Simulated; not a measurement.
# ZnCNi3, PBE: a self-consistent calculation at fixed positions

Program: an electronic-structure code (development build), plane waves with its own PAW datasets. The cell is a known structure type with other elements put in, then strained and with its atoms displaced. It was generated, and needn't be a real material.

## Input

Lengths are in Å, energies in eV and positions fractional. Keys for the starting density, mixing and convergence are left out.

```yaml
crystal:
  lattice:
    - [3.8999, 0.031331, 0.005397]
    - [0.031331, 3.937816, 0.016373]
    - [0.005397, 0.016373, 3.852555]
  atoms:
    - { symbol: Zn, position: [0.995621, 0.99126, 0.009689] }
    - { symbol: C, position: [0.488085, 0.494778, 0.493154] }
    - { symbol: Ni, position: [0.003493, 0.499118, 0.510922] }
    - { symbol: Ni, position: [0.5081, 0.005708, 0.49255] }
    - { symbol: Ni, position: [0.510806, 0.475895, 0.018723] }
kpoints:
  mp_grid: { grid: [5, 5, 5], shift: [0.0, 0.0, 0.0] }
magnetization:
  spin_polarized: false
scf:
  occupations: { method: fermi_dirac, width: 0.0419 }
  lower_state_search: "off"
hamiltonian:
  pseudopotentials: { kind: paw }
  xc: pbe
basis:
  ecutwfc: 420
```

## Result

- Free energy: -21089.0170 eV per cell, -4217.8034 eV per atom (its zero depends on the PAW datasets)
- Energy extrapolated to zero smearing: -21088.9983 eV per cell
- Valence electrons: 70
- k-points at the start of the run: 63
- Spin: not polarised

Electrons near each atom are the smooth valence density's integral over a sphere (radii in Å: Zn 1.40, C 1.06, Ni 1.38). The spheres may overlap, only waves up to 11 Å⁻¹ are summed, and the values aren't ionic charges.

| Atom | Electrons |
|---|---|
| Zn 1 | 11.18 |
| C 2 | 4.02 |
| Ni 3 | 17.91 |
| Ni 4 | 17.88 |
| Ni 5 | 18.00 |

Long-wave Fourier components of the smooth valence density, as its integral over the cell times exp(-iG·r), in electrons:

| h k l | d, Å | Re | Im |
|---|---|---|---|
| 0 1 0 | 3.937 | -8.30 | -2.49 |
| 1 0 0 | 3.900 | -8.37 | 1.51 |
| 0 0 1 | 3.852 | -8.46 | -2.16 |
| 1 1 0 | 2.793 | -2.98 | 3.37 |
| 0 1 1 | 2.765 | -2.97 | -1.28 |
| 1 -1 0 | 2.749 | -3.26 | -2.40 |
| 1 0 1 | 2.744 | -2.69 | 3.54 |
| 0 1 -1 | 2.742 | -2.52 | -0.53 |
| 1 0 -1 | 2.737 | -3.02 | -1.75 |
| 1 1 1 | 2.270 | 40.0 | -1.95 |
| 1 1 -1 | 2.253 | 39.4 | 2.26 |
| 1 -1 -1 | 2.242 | 39.6 | -1.14 |
| 1 -1 1 | 2.233 | 38.9 | -5.25 |
| 0 2 0 | 1.969 | 37.9 | 3.20 |

This state isn't known to be the ground state.
